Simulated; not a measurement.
# Na2Au2O4, r2SCAN: a self-consistent calculation at fixed positions

Program: an electronic-structure code (development build), plane waves with its own PAW datasets. The cell is strained, with displaced atoms. It was generated, and needn't be a real material.

## Input

Lengths are in Å, energies in eV and positions fractional. Keys for the starting density, mixing and convergence are left out.

```yaml
crystal:
  lattice:
    - [3.936928, 0.000226, 0.003929]
    - [1.968134, -5.730839, -0.002497]
    - [-0.005733, -0.00446, -5.723745]
  atoms:
    - { symbol: Na, position: [0.254276, 0.398386, 0.75084] }
    - { symbol: Na, position: [0.684115, 0.635182, 0.248825] }
    - { symbol: Au, position: [0.985924, 0.043159, 0.791649] }
    - { symbol: Au, position: [0.002734, 0.977435, 0.242228] }
    - { symbol: O, position: [0.17341, 0.787145, 0.007203] }
    - { symbol: O, position: [0.866119, 0.238437, 0.492918] }
    - { symbol: O, position: [0.872262, 0.274826, 0.013187] }
    - { symbol: O, position: [0.126864, 0.75354, 0.533704] }
kpoints:
  mp_grid: { grid: [5, 3, 3], shift: [0.0, 0.5, 0.5] }
magnetization:
  spin_polarized: false
scf:
  occupations: { method: fermi_dirac }
  lower_state_search: "off"
hamiltonian:
  pseudopotentials: { kind: paw }
  xc: r2scan
basis:
  ecutwfc: 500
```

## Result

- Free energy: -31571.6314 eV per cell, -3946.4539 eV per atom (its zero depends on the PAW datasets)
- Energy extrapolated to zero smearing: -31571.6279 eV per cell
- Valence electrons: 80
- k-points at the start of the run: 23
- Spin: not polarised

Electrons near each atom are the smooth valence density's integral over a sphere (radii in Å: Na 1.40, Au 1.40, O 0.95). The spheres may overlap, only waves up to 11 Å⁻¹ are summed, and the values aren't ionic charges.

| Atom | Electrons |
|---|---|
| Na 1 | 8.30 |
| Na 2 | 8.30 |
| Au 3 | 18.49 |
| Au 4 | 18.51 |
| O 5 | 5.89 |
| O 6 | 5.61 |
| O 7 | 5.72 |
| O 8 | 5.53 |

Long-wave Fourier components of the smooth valence density, as the integral over the cell of the density times exp(-iG·r), in electrons:

| h k l | d, Å | Re | Im |
|---|---|---|---|
| 0 1 0 | 5.731 | 21.0 | -0.94 |
| 0 0 1 | 5.724 | 5.09 | -0.32 |
| 0 1 1 | 4.053 | 18.2 | -2.69 |
| 0 1 -1 | 4.047 | -10.0 | 1.02 |
| 1 0 0 | 3.724 | 36.4 | -0.31 |
| 1 1 0 | 3.723 | 34.9 | -3.82 |
| 1 0 -1 | 3.125 | -9.90 | -2.99 |
| 1 1 -1 | 3.123 | 13.0 | -1.83 |
| 1 1 1 | 3.119 | -5.21 | -4.68 |
| 1 0 1 | 3.118 | 15.4 | 1.57 |
| 0 2 0 | 2.865 | 4.58 | 0.04 |
| 0 0 2 | 2.862 | -16.8 | 1.95 |
| 1 -1 0 | 2.742 | 18.1 | 4.87 |
| 1 2 0 | 2.742 | 23.1 | -0.20 |

This state isn't known to be the ground state.
